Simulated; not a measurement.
# NdHoO2Cl2, a composed functional: a self-consistent calculation at fixed positions

Program: an electronic-structure code (development build), plane waves with its own PAW datasets. The cell is a crystal's, with a point defect. It was generated, and needn't be a real material.

## Input

Lengths are in Å, energies in eV and positions fractional. Keys for the starting density, mixing and convergence are left out.

```yaml
crystal:
  lattice:
    - [4.034463, -0.031334, -0.034974]
    - [-0.031334, 3.951302, -0.027003]
    - [-0.059032, -0.045578, 6.641072]
  atoms:
    - { symbol: Nd, position: [0.018618, 0.541412, 0.176167] }
    - { symbol: Ho, position: [0.456492, 0.015555, 0.772852] }
    - { symbol: O, position: [0.057597, 0.986458, 0.011029] }
    - { symbol: O, position: [0.572183, 0.458296, 0.024739] }
    - { symbol: Cl, position: [0.992857, 0.542729, 0.640382] }
    - { symbol: Cl, position: [0.41048, 0.919245, 0.370153] }
kpoints:
  mp_grid: { grid: [5, 5, 3], shift: [0.0, 0.5, 0.0] }
magnetization:
  spin_polarized: false
scf:
  occupations: { method: fermi_dirac }
  lower_state_search: "off"
hamiltonian:
  pseudopotentials: { kind: paw }
  xc: { exchange: rpw86, correlation: lyp }
basis:
  ecutwfc: 420
```

## Result

- Free energy: -22108.1864 eV per cell, -3684.6977 eV per atom (its zero depends on the PAW datasets)
- Energy extrapolated to zero smearing: -22107.7500 eV per cell
- Valence electrons: 61
- k-points at the start of the run: 38
- Spin: not polarised

Electrons near each atom are the smooth valence density's integral over a sphere (radii in Å: Nd 1.40, Ho 1.40, O 0.95, Cl 1.28). The spheres may overlap, only waves up to 11 Å⁻¹ are summed, and the values aren't ionic charges.

| Atom | Electrons |
|---|---|
| Nd 1 | 11.80 |
| Ho 2 | 18.88 |
| O 3 | 5.72 |
| O 4 | 5.69 |
| Cl 5 | 6.32 |
| Cl 6 | 6.40 |

Long-wave Fourier components of the smooth valence density, as its integral over the cell times exp(-iG·r), in electrons:

| h k l | d, Å | Re | Im |
|---|---|---|---|
| 0 0 1 | 6.640 | 11.3 | 7.11 |
| 1 0 0 | 4.034 | -5.73 | -7.28 |
| 0 1 0 | 3.951 | 7.14 | 3.39 |
| 1 0 -1 | 3.475 | -0.17 | 15.6 |
| 1 0 1 | 3.421 | 2.90 | -13.7 |
| 0 1 -1 | 3.416 | -4.53 | -17.9 |
| 0 1 1 | 3.375 | 2.67 | 13.3 |
| 0 0 2 | 3.320 | -9.81 | -3.89 |
| 1 -1 0 | 2.845 | -17.4 | -11.6 |
| 1 1 0 | 2.800 | -14.5 | -4.22 |
| 1 -1 -1 | 2.618 | 2.78 | 2.51 |
| 1 -1 1 | 2.613 | 10.2 | -12.1 |
| 1 1 -1 | 2.601 | 5.30 | 9.52 |
| 1 0 -2 | 2.586 | 5.54 | 15.9 |

This state isn't known to be the ground state.
